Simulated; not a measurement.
# K2MnSe2O6, r2SCAN with spin-orbit coupling: a self-consistent calculation at fixed positions

Program: an electronic-structure code (development build), plane waves with its own PAW datasets. The cell is strained, with displaced atoms. It was generated, and needn't be a real material.

## Input

Lengths are in Å, energies in eV and positions fractional. Keys for the starting density, mixing and convergence are left out.

```yaml
crystal:
  lattice:
    - [2.804152, 4.901818, -0.049273]
    - [-2.820078, 4.911013, 0.010727]
    - [-0.061181, -3.295606, 6.233451]
  atoms:
    - { symbol: K, position: [0.195791, 0.199657, 0.589105] }
    - { symbol: K, position: [0.816237, 0.796615, 0.411279] }
    - { symbol: Mn, position: [0.997896, 0.997394, 0.002488] }
    - { symbol: Se, position: [0.625181, 0.626511, 0.881558] }
    - { symbol: Se, position: [0.368876, 0.378725, 0.11615] }
    - { symbol: O, position: [0.746593, 0.274377, 0.774494] }
    - { symbol: O, position: [0.74139, 0.751828, 0.770551] }
    - { symbol: O, position: [0.271574, 0.748859, 0.769262] }
    - { symbol: O, position: [0.261828, 0.729259, 0.23009] }
    - { symbol: O, position: [0.719653, 0.264279, 0.230977] }
    - { symbol: O, position: [0.242735, 0.261252, 0.234679] }
kpoints:
  mp_grid: { grid: [4, 4, 3], shift: [0.0, 0.0, 0.5] }
magnetization:
  noncollinear: true
  spin_orbit: true
scf:
  occupations: { method: gaussian, width: 0.2278 }
hamiltonian:
  pseudopotentials: { kind: paw_fr }
  xc: r2scan
basis:
  ecutwfc: 500
```

## Result

- Free energy: -21345.2091 eV per cell, -1940.4736 eV per atom (its zero depends on the PAW datasets)
- Energy extrapolated to zero smearing: -21345.1058 eV per cell
- Valence electrons: 101
- k-points at the start of the run: 26
- Spin: spinor wavefunctions, with every site's spin moment under 0.01 μB

Electrons near each atom are the smooth valence density's integral over a sphere (radii in Å: K 1.40, Mn 1.40, Se 1.40, O 0.95). The spheres may overlap, only waves up to 11 Å⁻¹ are summed, and the values aren't ionic charges.

| Atom | Electrons |
|---|---|
| K 1 | 7.84 |
| K 2 | 7.84 |
| Mn 3 | 14.06 |
| Se 4 | 16.97 |
| Se 5 | 16.83 |
| O 6 | 5.77 |
| O 7 | 5.76 |
| O 8 | 5.78 |
| O 9 | 5.77 |
| O 10 | 5.79 |
| O 11 | 5.71 |

Long-wave Fourier components of the smooth valence density, as its integral over the cell times exp(-iG·r), in electrons:

| h k l | d, Å | Re | Im |
|---|---|---|---|
| 0 0 1 | 6.219 | 25.9 | -0.10 |
| 1 1 -1 | 4.754 | -1.93 | 0.47 |
| 0 1 0 | 4.744 | -4.39 | 0.62 |
| 1 0 0 | 4.688 | -2.87 | -0.40 |
| 1 0 -1 | 4.359 | 11.3 | 1.00 |
| 1 1 0 | 4.328 | 12.1 | -0.02 |
| 0 1 -1 | 4.303 | 11.1 | -0.42 |
| 0 1 1 | 3.399 | -18.7 | 0.98 |
| 1 1 -2 | 3.394 | -18.7 | 1.48 |
| 1 0 1 | 3.332 | -19.2 | -0.36 |
| 0 0 2 | 3.110 | -9.23 | 0.25 |
| 1 0 -2 | 2.995 | 38.1 | 0.33 |
| 1 1 1 | 2.959 | 37.2 | -0.15 |
| 0 1 -2 | 2.945 | 36.5 | 0.09 |

A later search on this cell and these settings reached a state 325 meV per atom lower, so the state above isn't the ground state.
